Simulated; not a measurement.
# Pr2Cr2O8, PBE: a self-consistent calculation at fixed positions

Program: an electronic-structure code (development build), plane waves with its own PAW datasets. The cell is strained, with displaced atoms. It was generated, and needn't be a real material.

## Input

Lengths are in Å, energies in eV and positions fractional. Keys for the starting density, mixing and convergence are left out.

```yaml
crystal:
  lattice:
    - [-3.627465, 3.554312, 3.438667]
    - [3.566616, -3.641281, 3.468509]
    - [3.567474, 3.58129, -3.538029]
  atoms:
    - { symbol: Pr, position: [0.993886, 0.993012, 0.005298] }
    - { symbol: Pr, position: [0.741447, 0.251171, 0.510925] }
    - { symbol: Cr, position: [0.499773, 0.501274, 0.991835] }
    - { symbol: Cr, position: [0.262899, 0.76305, 0.513077] }
    - { symbol: O, position: [0.517635, 0.331151, 0.192595] }
    - { symbol: O, position: [0.081771, 0.407341, 0.323774] }
    - { symbol: O, position: [0.153157, 0.34025, 0.811639] }
    - { symbol: O, position: [0.084929, 0.762887, 0.673708] }
    - { symbol: O, position: [0.218516, 0.92311, 0.318259] }
    - { symbol: O, position: [0.670985, 0.497805, 0.829654] }
    - { symbol: O, position: [0.604942, 0.929966, 0.675203] }
    - { symbol: O, position: [0.676646, 0.867735, 0.203323] }
kpoints:
  mp_grid: { grid: [4, 4, 4], shift: [0.5, 0.5, 0.0] }
magnetization:
  spin_polarized: false
scf:
  occupations: { method: fermi_dirac }
  lower_state_search: "off"
hamiltonian:
  pseudopotentials: { kind: paw }
  xc: pbe
basis:
  ecutwfc: 420
```

## Result

- Free energy: -25173.4295 eV per cell, -2097.7858 eV per atom (its zero depends on the PAW datasets)
- Energy extrapolated to zero smearing: -25172.9486 eV per cell
- Valence electrons: 102
- k-points at the start of the run: 32
- Spin: not polarised

Electrons near each atom are the smooth valence density's integral over a sphere (radii in Å: Pr 1.40, Cr 1.40, O 0.95). The spheres may overlap, only waves up to 11 Å⁻¹ are summed, and the values aren't ionic charges.

| Atom | Electrons |
|---|---|
| Pr 1 | 10.36 |
| Pr 2 | 10.41 |
| Cr 3 | 15.33 |
| Cr 4 | 15.65 |
| O 5 | 5.60 |
| O 6 | 5.65 |
| O 7 | 5.69 |
| O 8 | 5.69 |
| O 9 | 5.66 |
| O 10 | 5.75 |
| O 11 | 5.74 |
| O 12 | 5.64 |

Long-wave Fourier components of the smooth valence density, as its integral over the cell times exp(-iG·r), in electrons:

| h k l | d, Å | Re | Im |
|---|---|---|---|
| 1 -1 0 | 5.088 | -0.14 | -0.70 |
| 0 1 -1 | 5.029 | -5.56 | -2.66 |
| 1 0 -1 | 5.008 | -4.37 | 6.12 |
| 0 0 1 | 5.001 | -1.49 | 1.10 |
| 0 1 0 | 4.915 | -3.41 | 4.88 |
| 1 0 0 | 4.896 | -5.12 | -3.89 |
| 1 -1 1 | 3.567 | 39.8 | -1.49 |
| 1 -1 -1 | 3.566 | 41.0 | 1.28 |
| 1 1 -1 | 3.452 | 0.02 | 0.08 |
| 1 -2 1 | 2.930 | -10.8 | -13.7 |
| 2 -1 -1 | 2.918 | -9.50 | -9.92 |
| 0 1 -2 | 2.915 | -10.7 | 13.7 |
| 1 0 -2 | 2.911 | -9.74 | -8.95 |
| 1 -2 0 | 2.907 | -11.3 | 9.87 |

This state isn't known to be the ground state.
